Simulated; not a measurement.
# O4N4Ta4, a composed functional: a self-consistent calculation at fixed positions

Program: an electronic-structure code (development build), plane waves with its own PAW datasets. The cell is a known structure type with other elements put in, at an estimated volume. It was generated, and needn't be a real material.

## Input

Lengths are in Å, energies in eV and positions fractional. Keys for the starting density, mixing and convergence are left out.

```yaml
crystal:
  lattice:
    - [4.974748, 0.0, 0.0]
    - [0.0, 5.037808, 0.0]
    - [-0.923161, 0.0, 5.115332]
  atoms:
    - { symbol: O, position: [0.0636, 0.3244, 0.3476] }
    - { symbol: O, position: [0.9364, 0.8244, 0.1524] }
    - { symbol: O, position: [0.9364, 0.6756, 0.6524] }
    - { symbol: O, position: [0.0636, 0.1756, 0.8476] }
    - { symbol: "N", position: [0.4402, 0.7546, 0.4782] }
    - { symbol: "N", position: [0.5598, 0.2546, 0.0218] }
    - { symbol: "N", position: [0.5598, 0.2454, 0.5218] }
    - { symbol: "N", position: [0.4402, 0.7454, 0.9782] }
    - { symbol: Ta, position: [0.2911, 0.0472, 0.2151] }
    - { symbol: Ta, position: [0.7089, 0.5472, 0.2849] }
    - { symbol: Ta, position: [0.7089, 0.9528, 0.7849] }
    - { symbol: Ta, position: [0.2911, 0.4528, 0.7151] }
kpoints:
  mp_grid: { grid: [4, 4, 4], shift: [0.0, 0.0, 0.0] }
magnetization:
  spin_polarized: false
scf:
  occupations: { method: fermi_dirac }
  lower_state_search: "off"
hamiltonian:
  pseudopotentials: { kind: paw }
  xc: { exchange: r2scan, correlation: pbe }
basis:
  ecutwfc: 500
```

## Result

- Free energy: -43599.4654 eV per cell, -3633.2888 eV per atom (its zero depends on the PAW datasets)
- Energy extrapolated to zero smearing: -43599.4654 eV per cell
- Valence electrons: 96
- k-points at the start of the run: 30
- Spin: not polarised

Electrons near each atom are the smooth valence density's integral over a sphere (radii in Å: O 0.95, N 1.02, Ta 1.40). The spheres may overlap, only waves up to 11 Å⁻¹ are summed, and the values aren't ionic charges.

| Atom | Electrons |
|---|---|
| O 1 | 5.87 |
| O 2 | 5.87 |
| O 3 | 5.87 |
| O 4 | 5.87 |
| N 5 | 5.18 |
| N 6 | 5.18 |
| N 7 | 5.18 |
| N 8 | 5.18 |
| Ta 9 | 11.60 |
| Ta 10 | 11.60 |
| Ta 11 | 11.60 |
| Ta 12 | 11.60 |

Long-wave Fourier components of the smooth valence density, as its integral over the cell times exp(-iG·r), in electrons:

| h k l | d, Å | Re | Im |
|---|---|---|---|
| 1 0 0 | 4.896 | -6.27 | 0.00 |
| 0 1 1 | 3.589 | 11.1 | 0.00 |
| 0 1 -1 | 3.589 | 11.1 | 0.00 |
| 1 1 0 | 3.511 | -9.48 | 0.00 |
| 1 -1 0 | 3.511 | 9.48 | 0.00 |
| 1 1 -1 | 3.084 | 24.6 | 0.00 |
| 1 -1 -1 | 3.084 | 24.6 | 0.00 |
| 1 1 1 | 2.737 | -15.2 | 0.00 |
| 1 -1 1 | 2.737 | -15.2 | 0.00 |
| 0 0 2 | 2.558 | -12.8 | 0.00 |
| 0 2 0 | 2.519 | -4.52 | 0.00 |
| 1 0 -2 | 2.453 | -9.46 | 0.00 |
| 2 0 0 | 2.448 | 2.13 | 0.00 |
| 0 1 2 | 2.281 | 7.06 | 0.00 |

This state isn't known to be the ground state.
